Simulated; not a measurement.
# F6ZrMn, PBE +U: a self-consistent calculation at fixed positions

Program: an electronic-structure code (development build), plane waves with its own PAW datasets. The cell is a known structure type with other elements put in, then strained and with its atoms displaced. It was generated, and needn't be a real material.

## Input

Lengths are in Å, energies in eV and positions fractional. Keys for the starting density, mixing and convergence are left out.

```yaml
crystal:
  lattice:
    - [5.347454, 0.041434, -0.018991]
    - [-2.637844, 4.556369, 0.000242]
    - [-0.041619, -3.061345, 4.914962]
  atoms:
    - { symbol: F, position: [0.246632, 0.893936, 0.764192] }
    - { symbol: F, position: [0.871758, 0.102356, 0.763256] }
    - { symbol: F, position: [0.650768, 0.517871, 0.763204] }
    - { symbol: F, position: [0.768722, 0.109144, 0.24163] }
    - { symbol: F, position: [0.133934, 0.889007, 0.234731] }
    - { symbol: F, position: [0.355411, 0.483433, 0.247215] }
    - { symbol: Zr, position: [0.000458, 0.002834, 0.996873] }
    - { symbol: Mn, position: [0.501838, 0.004771, 0.504662], spin: 4.5 }
kpoints:
  mp_grid: { grid: [4, 5, 4], shift: [0.5, 0.5, 0.0] }
magnetization:
  spin_polarized: true
scf:
  occupations: { method: fermi_dirac, width: 0.032 }
hamiltonian:
  pseudopotentials: { kind: paw }
  xc: pbe
  hubbard:
    sites: [{ species: Mn, l: d, u_eff: 2.33 }]
    projectors: all-electron-ortho-atomic
basis:
  ecutwfc: 420
```

## Result

- Free energy: -12941.4237 eV per cell, -1617.6780 eV per atom (its zero depends on the PAW datasets)
- Energy extrapolated to zero smearing: -12941.4237 eV per cell
- Valence electrons: 69
- k-points at the start of the run: 40
- Spin: collinear
- Total spin moment of the cell: about 5.0 μB

Electrons near each atom are the smooth valence density's integral over a sphere (radii in Å: F 0.96, Zr 1.40, Mn 1.40). The spheres may overlap, only waves up to 11 Å⁻¹ are summed, and the values aren't ionic charges. The spin moments are the program's own, from other spheres that don't overlap.

| Atom | Electrons | Spin moment, μB |
|---|---|---|
| F 1 | 6.76 | 0.02 |
| F 2 | 6.80 | 0.02 |
| F 3 | 6.77 | 0.03 |
| F 4 | 6.76 | 0.02 |
| F 5 | 6.77 | 0.02 |
| F 6 | 6.76 | 0.02 |
| Zr 7 | 10.88 | 0.01 |
| Mn 8 | 13.99 | 4.21 |

Eigenvalues of the Hubbard occupation matrices (spin up; spin down):

- Mn 8 3d: 0.99 0.99 1.00 1.00 1.00; 0.02 0.02 0.02 0.07 0.07

Long-wave Fourier components of the smooth valence density, as its integral over the cell times exp(-iG·r), in electrons:

| h k l | d, Å | Re | Im |
|---|---|---|---|
| 0 0 1 | 4.909 | -1.26 | 0.47 |
| 1 0 0 | 4.423 | -2.21 | 0.04 |
| 1 -1 0 | 4.384 | -1.70 | -0.03 |
| 0 1 -1 | 4.375 | -1.70 | -0.32 |
| 1 0 -1 | 3.945 | 26.0 | 0.31 |
| 1 -1 1 | 3.885 | 25.7 | -0.41 |
| 0 1 0 | 3.880 | 25.8 | -0.24 |
| 1 -1 -1 | 2.877 | 9.60 | -0.04 |
| 1 0 1 | 2.875 | 10.2 | -0.48 |
| 0 1 -2 | 2.874 | 9.48 | 0.28 |
| 2 -1 0 | 2.673 | 0.83 | 1.28 |
| 1 1 -1 | 2.668 | 1.64 | -0.12 |
| 1 -2 1 | 2.632 | 0.87 | 1.25 |
| 1 0 -2 | 2.497 | -5.22 | -0.15 |

This state isn't known to be the ground state.
